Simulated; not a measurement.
# NdAl, a composed functional: a self-consistent calculation at fixed positions

Program: an electronic-structure code (development build), plane waves with its own PAW datasets. The cell is a known structure type with other elements put in, then strained and with its atoms displaced. It was generated, and needn't be a real material.

## Input

Lengths are in Å, energies in eV and positions fractional. Keys for the starting density, mixing and convergence are left out.

```yaml
crystal:
  lattice:
    - [3.531908, -0.02321, -0.02576]
    - [-0.02321, 3.593703, 0.055903]
    - [-0.024482, 0.05313, 3.413813]
  atoms:
    - { symbol: Nd, position: [0.99557, 0.984867, 0.983033] }
    - { symbol: Al, position: [0.543568, 0.520053, 0.42893] }
kpoints:
  mp_grid: { grid: [5, 5, 5], shift: [0.5, 0.5, 0.0] }
magnetization:
  spin_polarized: false
scf:
  occupations: { method: fermi_dirac, width: 0.1203 }
  lower_state_search: "off"
hamiltonian:
  pseudopotentials: { kind: paw }
  xc: { exchange: slater, correlation: vwn5 }
basis:
  ecutwfc: 420
```

## Result

- Free energy: -7656.9155 eV per cell, -3828.4577 eV per atom (its zero depends on the PAW datasets)
- Energy extrapolated to zero smearing: -7656.5719 eV per cell
- Valence electrons: 17
- k-points at the start of the run: 63
- Spin: not polarised

Electrons near each atom are the smooth valence density's integral over a sphere (radii in Å: Nd 1.40, Al 1.40). The spheres may overlap, only waves up to 11 Å⁻¹ are summed, and the values aren't ionic charges.

| Atom | Electrons |
|---|---|
| Nd 1 | 11.76 |
| Al 2 | 2.19 |

Long-wave Fourier components of the smooth valence density, as its integral over the cell times exp(-iG·r), in electrons:

| h k l | d, Å | Re | Im |
|---|---|---|---|
| 0 1 0 | 3.592 | 7.02 | 0.93 |
| 1 0 0 | 3.531 | 6.98 | 0.52 |
| 0 0 1 | 3.412 | 6.80 | 0.39 |
| 1 -1 0 | 2.534 | 5.23 | -0.36 |
| 0 1 1 | 2.513 | 5.06 | 1.05 |
| 1 1 0 | 2.502 | 5.05 | 0.54 |
| 1 0 -1 | 2.471 | 4.93 | -0.48 |
| 1 0 1 | 2.437 | 4.81 | 0.65 |
| 0 1 -1 | 2.437 | 4.81 | -0.11 |
| 1 -1 -1 | 2.067 | 3.52 | -0.67 |
| 1 1 1 | 2.029 | 3.38 | 0.76 |
| 1 1 -1 | 2.007 | 3.36 | -0.07 |
| 1 -1 1 | 2.004 | 3.36 | 0.17 |
| 0 2 0 | 1.796 | 2.14 | 0.49 |

This state isn't known to be the ground state.
